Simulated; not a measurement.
# TlSc3B, a composed functional: a self-consistent calculation at fixed positions

Program: an electronic-structure code (development build), plane waves with its own PAW datasets. The cell is strained, with displaced atoms. It was generated, and needn't be a real material.

## Input

Lengths are in Å, energies in eV and positions fractional. Keys for the starting density, mixing and convergence are left out.

```yaml
crystal:
  lattice:
    - [4.556435, -0.002307, 0.001489]
    - [-0.002307, 4.558076, 0.002223]
    - [0.001489, 0.002223, 4.557908]
  atoms:
    - { symbol: Tl, position: [0.975152, 0.011648, 0.980613] }
    - { symbol: Sc, position: [0.000629, 0.51633, 0.490328] }
    - { symbol: Sc, position: [0.508702, 0.981705, 0.494238] }
    - { symbol: Sc, position: [0.501315, 0.508701, 0.966753] }
    - { symbol: B, position: [0.504681, 0.464173, 0.525169] }
kpoints:
  mp_grid: { grid: [4, 4, 4], shift: [0.5, 0.5, 0.5] }
magnetization:
  spin_polarized: false
scf:
  occupations: { method: fermi_dirac, width: 0.0152 }
  lower_state_search: "off"
hamiltonian:
  pseudopotentials: { kind: paw }
  xc: { exchange: rpbe, correlation: vwn5 }
basis:
  ecutwfc: 420
```

## Result

- Free energy: -18204.7534 eV per cell, -3640.9507 eV per atom (its zero depends on the PAW datasets)
- Energy extrapolated to zero smearing: -18204.7514 eV per cell
- Valence electrons: 49
- k-points at the start of the run: 32
- Spin: not polarised

Electrons near each atom are the smooth valence density's integral over a sphere (radii in Å: Tl 1.40, Sc 1.40, B 1.15). The spheres may overlap, only waves up to 11 Å⁻¹ are summed, and the values aren't ionic charges.

| Atom | Electrons |
|---|---|
| Tl 1 | 11.51 |
| Sc 2 | 9.68 |
| Sc 3 | 9.71 |
| Sc 4 | 9.80 |
| B 5 | 3.15 |

Long-wave Fourier components of the smooth valence density, as its integral over the cell times exp(-iG·r), in electrons:

| h k l | d, Å | Re | Im |
|---|---|---|---|
| 0 1 0 | 4.558 | -0.99 | 1.02 |
| 0 0 1 | 4.558 | -1.20 | 2.56 |
| 1 0 0 | 4.556 | -1.14 | 2.09 |
| 0 1 1 | 3.225 | 2.70 | -1.89 |
| 1 -1 0 | 3.224 | 2.49 | 2.04 |
| 1 0 1 | 3.224 | 2.42 | -0.16 |
| 0 1 -1 | 3.221 | 2.50 | -0.62 |
| 1 0 -1 | 3.221 | 2.70 | 1.80 |
| 1 1 0 | 3.221 | 2.57 | 0.84 |
| 1 -1 -1 | 2.632 | 21.4 | -1.13 |
| 1 -1 1 | 2.632 | 21.0 | 4.11 |
| 1 1 1 | 2.632 | 21.4 | 2.29 |
| 1 1 -1 | 2.629 | 21.4 | -2.99 |
| 0 2 0 | 2.279 | 19.7 | -0.76 |

This state isn't known to be the ground state.
